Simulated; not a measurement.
# PtMn, r2SCAN +U: a self-consistent calculation at fixed positions

Program: an electronic-structure code (development build), plane waves with its own PAW datasets. The cell is a crystal's, with a point defect. It was generated, and needn't be a real material.

## Input

Lengths are in Å, energies in eV and positions fractional. Keys for the starting density, mixing and convergence are left out.

```yaml
crystal:
  lattice:
    - [0.024861, 3.029548, 3.036267]
    - [3.08536, -0.004103, 3.06523]
    - [3.05801, 3.031162, 0.023247]
  atoms:
    - { symbol: Pt, position: [0.244234, 0.237871, 0.268825] }
    - { symbol: Mn, position: [0.482452, 0.497604, 0.506554] }
kpoints:
  mp_grid: { grid: [5, 5, 5], shift: [0.0, 0.5, 0.0] }
magnetization:
  spin_polarized: true
scf:
  occupations: { method: fermi_dirac }
hamiltonian:
  pseudopotentials: { kind: paw }
  xc: r2scan
  hubbard:
    projectors: all-electron-ortho-atomic
    sites: [{ species: Mn, l: d, u_eff: 4.85 }]
basis:
  ecutwfc: 500
```

## Result

- Free energy: -16438.9906 eV per cell, -8219.4953 eV per atom (its zero depends on the PAW datasets)
- Energy extrapolated to zero smearing: -16438.9865 eV per cell
- Valence electrons: 33
- k-points at the start of the run: 63
- Spin: collinear
- Total spin moment of the cell: about 5.0 μB

Electrons near each atom are the smooth valence density's integral over a sphere (radii in Å: Pt 1.40, Mn 1.40). The spheres may overlap, only waves up to 11 Å⁻¹ are summed, and the values aren't ionic charges. The spin moments are the program's own, from other spheres that don't overlap.

| Atom | Electrons | Spin moment, μB |
|---|---|---|
| Pt 1 | 16.99 | 0.01 |
| Mn 2 | 13.86 | 4.53 |

Eigenvalues of the Hubbard occupation matrices (spin up; spin down):

- Mn 2 3d: 0.99 0.99 0.99 1.00 1.00; 0.02 0.02 0.05 0.05 0.05

Long-wave Fourier components of the smooth valence density, as its integral over the cell times exp(-iG·r), in electrons:

| h k l | d, Å | Re | Im |
|---|---|---|---|
| 0 1 0 | 3.538 | -10.2 | -12.6 |
| 1 1 1 | 3.531 | -11.0 | 11.6 |
| 0 0 1 | 3.496 | -12.6 | -11.9 |
| 1 0 0 | 3.493 | -10.6 | -13.6 |
| 0 1 1 | 3.059 | -0.76 | 0.20 |
| 1 1 0 | 3.039 | -0.74 | 0.05 |
| 1 0 1 | 3.032 | -0.71 | 1.62 |
| 1 2 1 | 2.175 | 15.5 | 1.33 |
| 1 -1 0 | 2.154 | 15.3 | 0.48 |
| 1 1 2 | 2.153 | 15.3 | -0.55 |
| 0 1 -1 | 2.148 | 15.2 | 1.85 |
| 2 1 1 | 2.144 | 15.2 | 1.78 |
| 1 0 -1 | 2.138 | 15.1 | 2.32 |
| 0 2 1 | 1.851 | -7.12 | 5.59 |

This state isn't known to be the ground state.
